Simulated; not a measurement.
# Au3Bi, PBE: a self-consistent calculation at fixed positions

Program: an electronic-structure code (development build), plane waves with its own PAW datasets. The cell is a known structure type with other elements put in, at an estimated volume. It was generated, and needn't be a real material.

## Input

Lengths are in Å, energies in eV and positions fractional. Keys for the starting density, mixing and convergence are left out.

```yaml
crystal:
  lattice:
    - [4.369638, 0.0, 0.0]
    - [0.0, 4.369638, 0.0]
    - [0.0, 0.0, 4.369638]
  atoms:
    - { symbol: Au, position: [0.0, 0.5, 0.5] }
    - { symbol: Au, position: [0.5, 0.0, 0.5] }
    - { symbol: Au, position: [0.5, 0.5, 0.0] }
    - { symbol: Bi, position: [0.0, 0.0, 0.0] }
kpoints:
  mp_grid: { grid: [4, 4, 4], shift: [0.5, 0.5, 0.5] }
magnetization:
  spin_polarized: false
scf:
  occupations: { method: fermi_dirac }
  lower_state_search: "off"
hamiltonian:
  pseudopotentials: { kind: paw }
  xc: pbe
basis:
  ecutwfc: 420
```

## Result

- Free energy: -51844.3062 eV per cell, -12961.0765 eV per atom (its zero depends on the PAW datasets)
- Energy extrapolated to zero smearing: -51844.2716 eV per cell
- Valence electrons: 72
- k-points at the start of the run: 4
- Spin: not polarised

Electrons near each atom are the smooth valence density's integral over a sphere (radii in Å: Au 1.40, Bi 1.40). The spheres may overlap, only waves up to 11 Å⁻¹ are summed, and the values aren't ionic charges.

| Atom | Electrons |
|---|---|
| Au 1 | 17.75 |
| Au 2 | 17.75 |
| Au 3 | 17.75 |
| Bi 4 | 12.75 |

Long-wave Fourier components of the smooth valence density, as its integral over the cell times exp(-iG·r), in electrons:

| h k l | d, Å | Re | Im |
|---|---|---|---|
| 0 0 1 | 4.370 | -4.31 | 0.00 |
| 0 1 0 | 4.370 | -4.31 | 0.00 |
| 1 0 0 | 4.370 | -4.31 | 0.00 |
| 0 1 1 | 3.090 | -3.90 | 0.00 |
| 0 1 -1 | 3.090 | -3.90 | 0.00 |
| 1 0 1 | 3.090 | -3.90 | 0.00 |
| 1 0 -1 | 3.090 | -3.90 | 0.00 |
| 1 1 0 | 3.090 | -3.90 | 0.00 |
| 1 -1 0 | 3.090 | -3.90 | 0.00 |
| 1 1 1 | 2.523 | 35.7 | 0.00 |
| 1 1 -1 | 2.523 | 35.7 | 0.00 |
| 1 -1 1 | 2.523 | 35.7 | 0.00 |
| 1 -1 -1 | 2.523 | 35.7 | 0.00 |
| 0 0 2 | 2.185 | 29.5 | 0.00 |

This state isn't known to be the ground state.
